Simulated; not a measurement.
# CO2, a composed functional: a self-consistent calculation at fixed positions

Program: an electronic-structure code (development build), plane waves with its own PAW datasets. The cell is a known structure type with other elements put in, at an estimated volume. It was generated, and needn't be a real material.

## Input

Lengths are in Å, energies in eV and positions fractional. Keys for the starting density, mixing and convergence are left out.

```yaml
crystal:
  lattice:
    - [0.0, 2.131867, 2.131867]
    - [2.131867, 0.0, 2.131867]
    - [2.131867, 2.131867, 0.0]
  atoms:
    - { symbol: C, position: [0.0, 0.0, 0.0] }
    - { symbol: O, position: [0.25, 0.25, 0.25] }
    - { symbol: O, position: [0.75, 0.75, 0.75] }
kpoints:
  mp_grid: { grid: [4, 4, 4], shift: [0, 0, 0] }
magnetization:
  spin_polarized: false
scf:
  occupations: { method: fermi_dirac }
hamiltonian:
  pseudopotentials: { kind: paw }
  xc:
    exchange: pbe
    correlation: pbe
    exx: { coeff: 0.462, omega: 0.34 }
basis:
  ecutwfc: 420
```

## Result

The hybrid ran on the mesh above. Its free energy and density were then corrected to a 7×7×7 mesh, by adding the change that a PBE run showed between the two meshes.

- Free energy: -1369.7984 eV per cell, -456.5995 eV per atom (its zero depends on the PAW datasets)
- Valence electrons: 16
- k-points at the start of the run: 8
- Spin: not polarised

Electrons near each atom are the smooth valence density's integral over a sphere (radii in Å: C 1.06, O 0.95). The spheres may overlap, only waves up to 11 Å⁻¹ are summed, and the values aren't ionic charges.

| Atom | Electrons |
|---|---|
| C 1 | 3.31 |
| O 2 | 5.64 |
| O 3 | 5.64 |

Long-wave Fourier components of the smooth valence density, as its integral over the cell times exp(-iG·r), in electrons:

| h k l | d, Å | Re | Im |
|---|---|---|---|
| 0 0 1 | 2.462 | 1.48 | 0.00 |
| 0 1 0 | 2.462 | 1.48 | 0.00 |
| 1 0 0 | 2.462 | 1.48 | 0.00 |
| 1 1 1 | 2.462 | 1.48 | 0.00 |
| 0 1 1 | 2.132 | -5.39 | 0.00 |
| 1 0 1 | 2.132 | -5.39 | 0.00 |
| 1 1 0 | 2.132 | -5.39 | 0.00 |
| 0 1 -1 | 1.508 | 3.98 | 0.00 |
| 1 0 -1 | 1.508 | 3.98 | 0.00 |
| 1 1 2 | 1.508 | 3.98 | 0.00 |
| 1 2 1 | 1.508 | 3.98 | 0.00 |
| 1 -1 0 | 1.508 | 3.98 | 0.00 |
| 2 1 1 | 1.508 | 3.98 | 0.00 |
| 0 1 2 | 1.286 | 0.07 | 0.00 |

This state isn't known to be the ground state.
